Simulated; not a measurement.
# In2Ag6, r2SCAN with spin-orbit coupling: a self-consistent calculation at fixed positions

Program: an electronic-structure code (development build), plane waves with its own PAW datasets. The cell is strained, with displaced atoms. It was generated, and needn't be a real material.

## Input

Lengths are in Å, energies in eV and positions fractional. Keys for the starting density, mixing and convergence are left out.

```yaml
crystal:
  lattice:
    - [4.149354, -0.154151, -4.466299]
    - [-0.168933, 4.246412, -0.014782]
    - [3.856613, -0.183715, 4.173557]
  atoms:
    - { symbol: In, position: [0.995979, 0.001266, 0.961865] }
    - { symbol: In, position: [0.484713, 0.021552, 0.513139] }
    - { symbol: Ag, position: [0.262461, 0.526929, 0.734627] }
    - { symbol: Ag, position: [0.763183, 0.497711, 0.271396] }
    - { symbol: Ag, position: [0.002664, 0.971306, 0.519449] }
    - { symbol: Ag, position: [0.5067, 0.013098, 0.006944] }
    - { symbol: Ag, position: [0.256279, 0.495956, 0.262147] }
    - { symbol: Ag, position: [0.760502, 0.493941, 0.76194] }
kpoints:
  mp_grid: { grid: [3, 4, 3], shift: [0.0, 0.5, 0.5] }
magnetization:
  noncollinear: true
  spin_orbit: true
scf:
  occupations: { method: fermi_dirac }
hamiltonian:
  pseudopotentials: { kind: paw_fr }
  xc: r2scan
basis:
  ecutwfc: 500
```

## Result

- Free energy: -56781.4783 eV per cell, -7097.6848 eV per atom (its zero depends on the PAW datasets)
- Energy extrapolated to zero smearing: -56781.4382 eV per cell
- Valence electrons: 140
- k-points at the start of the run: 18
- Spin: spinor wavefunctions, with every site's spin moment under 0.01 μB

Electrons near each atom are the smooth valence density's integral over a sphere (radii in Å: In 1.40, Ag 1.40). The spheres may overlap, only waves up to 11 Å⁻¹ are summed, and the values aren't ionic charges.

| Atom | Electrons |
|---|---|
| In 1 | 11.56 |
| In 2 | 11.53 |
| Ag 3 | 18.17 |
| Ag 4 | 18.10 |
| Ag 5 | 18.21 |
| Ag 6 | 18.11 |
| Ag 7 | 18.12 |
| Ag 8 | 18.18 |

Long-wave Fourier components of the smooth valence density, as its integral over the cell times exp(-iG·r), in electrons:

| h k l | d, Å | Re | Im |
|---|---|---|---|
| 1 0 0 | 6.072 | 0.58 | -0.38 |
| 0 0 1 | 5.657 | -4.04 | 4.84 |
| 1 0 -1 | 4.311 | -11.5 | 0.60 |
| 0 1 0 | 4.235 | -11.6 | 1.50 |
| 1 0 1 | 3.986 | -11.5 | 6.80 |
| 1 -1 0 | 3.566 | -3.25 | -4.98 |
| 0 1 -1 | 3.503 | 5.98 | -6.72 |
| 1 1 0 | 3.388 | 2.16 | 4.03 |
| 0 1 1 | 3.288 | 0.72 | 1.13 |
| 1 1 -1 | 3.039 | -10.6 | -8.81 |
| 2 0 0 | 3.036 | -9.95 | 7.14 |
| 1 -1 1 | 3.030 | -9.70 | 3.72 |
| 1 -1 -1 | 3.004 | -10.6 | 1.28 |
| 0 0 2 | 2.829 | -10.3 | 2.67 |

This state isn't known to be the ground state.
